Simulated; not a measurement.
# BeNa3F8, a composed functional: a self-consistent calculation at fixed positions

Program: an electronic-structure code (development build), plane waves with its own PAW datasets. The cell is a known structure type with other elements put in, then strained and with its atoms displaced. It was generated, and needn't be a real material.

## Input

Lengths are in Å, energies in eV and positions fractional. Keys for the starting density, mixing and convergence are left out.

```yaml
crystal:
  lattice:
    - [0.069574, 5.17058, 0.008296]
    - [5.244221, 0.069574, -0.010053]
    - [2.666936, 2.611793, -5.100687]
  atoms:
    - { symbol: Be, position: [0.010284, 0.987459, 0.974352] }
    - { symbol: Na, position: [0.778826, 0.210199, 0.488134] }
    - { symbol: Na, position: [0.211644, 0.724131, 0.521777] }
    - { symbol: F, position: [0.363792, 0.405377, 0.757099] }
    - { symbol: F, position: [0.33142, 0.893222, 0.82354] }
    - { symbol: F, position: [0.878782, 0.889193, 0.753245] }
    - { symbol: F, position: [0.874034, 0.336779, 0.794539] }
    - { symbol: F, position: [0.668121, 0.139018, 0.26868] }
    - { symbol: F, position: [0.641051, 0.631435, 0.245394] }
    - { symbol: F, position: [0.086423, 0.662578, 0.250511] }
    - { symbol: F, position: [0.160036, 0.124262, 0.213184] }
    - { symbol: Na, position: [0.450451, 0.500199, 0.024605] }
kpoints:
  mp_grid: { grid: [4, 4, 4], shift: [0.5, 0.5, 0.0] }
magnetization:
  spin_polarized: false
scf:
  occupations: { method: gaussian, width: 0.1459 }
  lower_state_search: "off"
hamiltonian:
  pseudopotentials: { kind: paw }
  xc: { exchange: { rpw86: 0.12, b88: 0.88 }, correlation: pbe }
basis:
  ecutwfc: 420
```

## Result

- Free energy: -11043.2889 eV per cell, -920.2741 eV per atom (its zero depends on the PAW datasets)
- Energy extrapolated to zero smearing: -11043.1735 eV per cell
- Valence electrons: 85
- k-points at the start of the run: 32
- Spin: not polarised

Electrons near each atom are the smooth valence density's integral over a sphere (radii in Å: Be 1.31, Na 1.40, F 0.96). The spheres may overlap, only waves up to 11 Å⁻¹ are summed, and the values aren't ionic charges.

| Atom | Electrons |
|---|---|
| Be 1 | 1.79 |
| Na 2 | 8.91 |
| Na 3 | 8.60 |
| F 4 | 6.54 |
| F 5 | 6.65 |
| F 6 | 6.63 |
| F 7 | 6.57 |
| F 8 | 6.56 |
| F 9 | 6.54 |
| F 10 | 6.58 |
| F 11 | 6.57 |
| Na 12 | 8.66 |

Long-wave Fourier components of the smooth valence density, as its integral over the cell times exp(-iG·r), in electrons:

| h k l | d, Å | Re | Im |
|---|---|---|---|
| 0 0 1 | 5.100 | -0.85 | -1.21 |
| 0 1 1 | 4.670 | -5.35 | 0.96 |
| 0 1 0 | 4.655 | -3.85 | 0.01 |
| 1 0 0 | 4.617 | 0.25 | -1.92 |
| 1 0 1 | 4.605 | -4.66 | -3.85 |
| 1 1 1 | 3.731 | -7.23 | -4.06 |
| 1 -1 0 | 3.633 | -5.35 | 2.24 |
| 1 1 2 | 3.012 | 19.7 | 1.61 |
| 1 1 0 | 3.011 | 23.0 | 5.16 |
| 1 -1 -1 | 2.966 | 21.3 | -0.51 |
| 1 -1 1 | 2.952 | 14.2 | -1.93 |
| 0 1 2 | 2.858 | -3.62 | 3.89 |
| 0 1 -1 | 2.847 | -5.74 | -1.07 |
| 1 0 -1 | 2.845 | -11.5 | -6.15 |

This state isn't known to be the ground state.
